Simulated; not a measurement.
# Ba3Zn2As4, PBE: a self-consistent calculation at fixed positions

Program: an electronic-structure code (development build), plane waves with its own PAW datasets. The cell is strained, with displaced atoms. It was generated, and needn't be a real material.

## Input

Lengths are in Å, energies in eV and positions fractional. Keys for the starting density, mixing and convergence are left out.

```yaml
crystal:
  lattice:
    - [0.044404, 4.510867, 0.034171]
    - [8.514356, -2.171921, -0.169892]
    - [2.986565, -0.022437, -6.62565]
  atoms:
    - { symbol: Ba, position: [0.127851, 0.316415, 0.390015] }
    - { symbol: Ba, position: [0.874519, 0.70318, 0.586054] }
    - { symbol: Ba, position: [0.958935, 0.00695, 0.989279] }
    - { symbol: Zn, position: [0.338546, 0.65888, 0.967152] }
    - { symbol: Zn, position: [0.655384, 0.363456, 0.03294] }
    - { symbol: As, position: [0.200404, 0.405784, 0.798484] }
    - { symbol: As, position: [0.83285, 0.611041, 0.151998] }
    - { symbol: As, position: [0.50228, 0.965987, 0.679006] }
    - { symbol: As, position: [0.578062, 0.034566, 0.353593] }
kpoints:
  mp_grid: { grid: [4, 3, 3], shift: [0.0, 0.0, 0.0] }
magnetization:
  spin_polarized: false
scf:
  occupations: { method: fermi_dirac }
  lower_state_search: "off"
hamiltonian:
  pseudopotentials: { kind: paw }
  xc: pbe
basis:
  ecutwfc: 420
```

## Result

- Free energy: -43917.7901 eV per cell, -4879.7545 eV per atom (its zero depends on the PAW datasets)
- Energy extrapolated to zero smearing: -43917.7716 eV per cell
- Valence electrons: 114
- k-points at the start of the run: 19
- Spin: not polarised

Electrons near each atom are the smooth valence density's integral over a sphere (radii in Å: Ba 1.40, Zn 1.40, As 1.40). The spheres may overlap, only waves up to 11 Å⁻¹ are summed, and the values aren't ionic charges.

| Atom | Electrons |
|---|---|
| Ba 1 | 7.42 |
| Ba 2 | 7.38 |
| Ba 3 | 7.42 |
| Zn 4 | 11.23 |
| Zn 5 | 11.12 |
| As 6 | 14.04 |
| As 7 | 14.17 |
| As 8 | 14.31 |
| As 9 | 14.26 |

Long-wave Fourier components of the smooth valence density, as its integral over the cell times exp(-iG·r), in electrons:

| h k l | d, Å | Re | Im |
|---|---|---|---|
| 0 1 0 | 7.718 | -5.92 | 2.05 |
| 0 1 1 | 6.580 | -26.6 | 3.74 |
| 0 0 1 | 6.571 | 14.5 | 2.95 |
| 1 0 0 | 4.357 | -10.3 | 6.10 |
| 1 -1 0 | 4.301 | -14.6 | 7.13 |
| 0 2 1 | 4.203 | -23.0 | 0.81 |
| 0 1 -1 | 4.196 | -22.8 | 2.40 |
| 0 2 0 | 3.859 | 19.8 | 0.49 |
| 1 -1 -1 | 3.842 | 27.2 | -5.34 |
| 1 0 1 | 3.822 | 26.8 | -3.72 |
| 0 1 2 | 3.634 | 10.9 | 9.01 |
| 1 0 -1 | 3.467 | -16.9 | 3.36 |
| 1 1 1 | 3.455 | 24.9 | -6.10 |
| 1 1 0 | 3.433 | -23.6 | 8.49 |

This state isn't known to be the ground state.
